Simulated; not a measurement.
# Si2Se2Zr2, r2SCAN: a self-consistent calculation at fixed positions

Program: an electronic-structure code (development build), plane waves with its own PAW datasets. The cell is strained, with displaced atoms. It was generated, and needn't be a real material.

## Input

Lengths are in Å, energies in eV and positions fractional. Keys for the starting density, mixing and convergence are left out.

```yaml
crystal:
  lattice:
    - [3.543821, 0.04588, 0.004772]
    - [0.04588, 3.582123, 0.037933]
    - [0.011007, 0.087507, 8.199058]
  atoms:
    - { symbol: Si, position: [0.969062, 0.001442, 0.970378] }
    - { symbol: Si, position: [0.610012, 0.458154, 0.022028] }
    - { symbol: Se, position: [0.445197, 0.023629, 0.636345] }
    - { symbol: Se, position: [0.172391, 0.48848, 0.41079] }
    - { symbol: Zr, position: [0.488571, 0.016035, 0.248568] }
    - { symbol: Zr, position: [0.985163, 0.495105, 0.724544] }
kpoints:
  mp_grid: { grid: [5, 5, 3], shift: [0.5, 0.5, 0.0] }
magnetization:
  spin_polarized: false
scf:
  occupations: { method: fermi_dirac }
  lower_state_search: "off"
hamiltonian:
  pseudopotentials: { kind: paw }
  xc: r2scan
basis:
  ecutwfc: 500
```

## Result

- Free energy: -20627.2657 eV per cell, -3437.8776 eV per atom (its zero depends on the PAW datasets)
- Energy extrapolated to zero smearing: -20627.2396 eV per cell
- Valence electrons: 64
- k-points at the start of the run: 38
- Spin: not polarised

Electrons near each atom are the smooth valence density's integral over a sphere (radii in Å: Si 1.40, Se 1.40, Zr 1.40). The spheres may overlap, only waves up to 11 Å⁻¹ are summed, and the values aren't ionic charges.

| Atom | Electrons |
|---|---|
| Si 1 | 3.83 |
| Si 2 | 3.87 |
| Se 3 | 15.50 |
| Se 4 | 15.46 |
| Zr 5 | 10.27 |
| Zr 6 | 10.36 |

Long-wave Fourier components of the smooth valence density, as the integral over the cell of the density times exp(-iG·r), in electrons:

| h k l | d, Å | Re | Im |
|---|---|---|---|
| 0 0 1 | 8.198 | -17.5 | 3.38 |
| 0 0 2 | 4.099 | -7.87 | -3.58 |
| 0 1 0 | 3.581 | -0.10 | -4.10 |
| 1 0 0 | 3.543 | -5.32 | -13.2 |
| 0 1 1 | 3.307 | 3.78 | 3.64 |
| 0 1 -1 | 3.256 | 3.06 | -0.85 |
| 1 0 1 | 3.255 | -1.82 | 14.5 |
| 1 0 -1 | 3.249 | 5.18 | 10.0 |
| 0 0 3 | 2.733 | 13.3 | -4.06 |
| 0 1 2 | 2.725 | -7.02 | -16.9 |
| 1 0 2 | 2.683 | 8.76 | 9.92 |
| 1 0 -2 | 2.677 | -1.10 | -15.4 |
| 0 1 -2 | 2.669 | -4.98 | 17.4 |
| 1 1 0 | 2.551 | -23.1 | 5.76 |

This state isn't known to be the ground state.
